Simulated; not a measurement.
# Zr2Ag4, a composed functional: a self-consistent calculation at fixed positions

Program: an electronic-structure code (development build), plane waves with its own PAW datasets. The cell is a known structure type with other elements put in, then strained and with its atoms displaced. It was generated, and needn't be a real material.

## Input

Lengths are in Å, energies in eV and positions fractional. Keys for the starting density, mixing and convergence are left out.

```yaml
crystal:
  lattice:
    - [0.020802, 3.697927, 3.561023]
    - [3.962145, -0.160132, 3.741957]
    - [3.957932, 3.874647, -0.155919]
  atoms:
    - { symbol: Zr, position: [0.058449, 0.964993, 0.980077] }
    - { symbol: Zr, position: [0.273843, 0.284948, 0.245375] }
    - { symbol: Ag, position: [0.610535, 0.589603, 0.621219] }
    - { symbol: Ag, position: [0.170425, 0.60593, 0.63746] }
    - { symbol: Ag, position: [0.595219, 0.611328, 0.202751] }
    - { symbol: Ag, position: [0.714772, 0.055134, 0.602862] }
kpoints:
  mp_grid: { grid: [3, 2, 2], shift: [0, 0, 0] }
magnetization:
  spin_polarized: false
scf:
  occupations: { method: fermi_dirac, width: 0.0357 }
hamiltonian:
  pseudopotentials: { kind: paw }
  xc:
    exchange: hjs_pbesol
    correlation: pbesol
    exx: { coeff: 0.177, omega: 0.227 }
basis:
  ecutwfc: 420
```

## Result

The hybrid ran on the mesh above. Its free energy and density were then corrected to a 4×4×4 mesh, by adding the change that a PBEsol run showed between the two meshes.

- Free energy: -38428.6940 eV per cell, -6404.7823 eV per atom (its zero depends on the PAW datasets)
- Valence electrons: 100
- k-points at the start of the run: 8
- Spin: not polarised

Electrons near each atom are the smooth valence density's integral over a sphere (radii in Å: Zr 1.40, Ag 1.40). The spheres may overlap, only waves up to 11 Å⁻¹ are summed, and the values aren't ionic charges.

| Atom | Electrons |
|---|---|
| Zr 1 | 9.82 |
| Zr 2 | 9.86 |
| Ag 3 | 18.71 |
| Ag 4 | 18.72 |
| Ag 5 | 18.56 |
| Ag 6 | 18.29 |

Long-wave Fourier components of the smooth valence density, as its integral over the cell times exp(-iG·r), in electrons:

| h k l | d, Å | Re | Im |
|---|---|---|---|
| 0 1 0 | 4.576 | -16.5 | 16.5 |
| 0 0 1 | 4.568 | -21.0 | 9.84 |
| 1 1 1 | 4.318 | -19.4 | -5.90 |
| 1 0 0 | 4.287 | -14.2 | 9.06 |
| 0 1 1 | 3.950 | 1.58 | 0.93 |
| 1 0 1 | 3.855 | 5.02 | -1.14 |
| 1 1 0 | 3.719 | 13.0 | 2.52 |
| 0 1 -1 | 2.803 | 12.4 | -6.08 |
| 1 1 2 | 2.765 | 13.0 | 0.46 |
| 1 -1 0 | 2.752 | 15.7 | 11.7 |
| 1 2 1 | 2.717 | 12.1 | -15.9 |
| 1 0 -1 | 2.698 | 9.49 | -14.9 |
| 2 1 1 | 2.565 | 9.51 | -9.16 |
| 0 2 1 | 2.385 | 2.98 | 29.7 |

This state isn't known to be the ground state.
